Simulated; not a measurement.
# TbBe2Si2, PBE: a self-consistent calculation at fixed positions

Program: an electronic-structure code (development build), plane waves with its own PAW datasets. The cell is a known structure type with other elements put in, then strained and with its atoms displaced. It was generated, and needn't be a real material.

## Input

Lengths are in Å, energies in eV and positions fractional. Keys for the starting density, mixing and convergence are left out.

```yaml
crystal:
  lattice:
    - [2.015119, 3.506136, -0.063384]
    - [-2.034017, 3.517047, -0.057008]
    - [-0.010051, -0.109579, 6.460947]
  atoms:
    - { symbol: Tb, position: [0.020258, 0.035603, 0.002959] }
    - { symbol: Be, position: [0.383595, 0.25337, 0.689659] }
    - { symbol: Be, position: [0.626541, 0.649842, 0.379998] }
    - { symbol: Si, position: [0.367228, 0.267395, 0.258325] }
    - { symbol: Si, position: [0.723213, 0.6985, 0.783292] }
kpoints:
  mp_grid: { grid: [5, 5, 3], shift: [0.0, 0.5, 0.5] }
magnetization:
  spin_polarized: false
scf:
  occupations: { method: fermi_dirac }
  lower_state_search: "off"
hamiltonian:
  pseudopotentials: { kind: paw }
  xc: pbe
basis:
  ecutwfc: 420
```

## Result

- Free energy: -11394.8773 eV per cell, -2278.9755 eV per atom (its zero depends on the PAW datasets)
- Energy extrapolated to zero smearing: -11394.4924 eV per cell
- Valence electrons: 31
- k-points at the start of the run: 38
- Spin: not polarised

Electrons near each atom are the smooth valence density's integral over a sphere (radii in Å: Tb 1.40, Be 1.31, Si 1.40). The spheres may overlap, only waves up to 11 Å⁻¹ are summed, and the values aren't ionic charges.

| Atom | Electrons |
|---|---|
| Tb 1 | 17.07 |
| Be 2 | 1.78 |
| Be 3 | 1.58 |
| Si 4 | 3.31 |
| Si 5 | 3.50 |

Long-wave Fourier components of the smooth valence density, as its integral over the cell times exp(-iG·r), in electrons:

| h k l | d, Å | Re | Im |
|---|---|---|---|
| 0 0 1 | 6.458 | 15.5 | 0.01 |
| 0 1 0 | 3.516 | 11.6 | -3.12 |
| 1 1 0 | 3.510 | 9.05 | -4.21 |
| 1 0 0 | 3.499 | 10.4 | -1.20 |
| 0 0 2 | 3.229 | 9.26 | 0.46 |
| 1 1 -1 | 3.129 | 10.7 | -3.27 |
| 0 1 -1 | 3.107 | 13.2 | -2.30 |
| 1 0 -1 | 3.103 | 13.7 | -1.63 |
| 0 1 1 | 3.070 | 10.2 | -2.69 |
| 1 0 1 | 3.051 | 10.6 | -1.11 |
| 1 1 1 | 3.041 | 11.4 | -4.70 |
| 1 1 -2 | 2.418 | 9.63 | -3.10 |
| 1 0 -2 | 2.397 | 10.4 | -0.72 |
| 0 1 -2 | 2.395 | 9.94 | -1.33 |

This state isn't known to be the ground state.
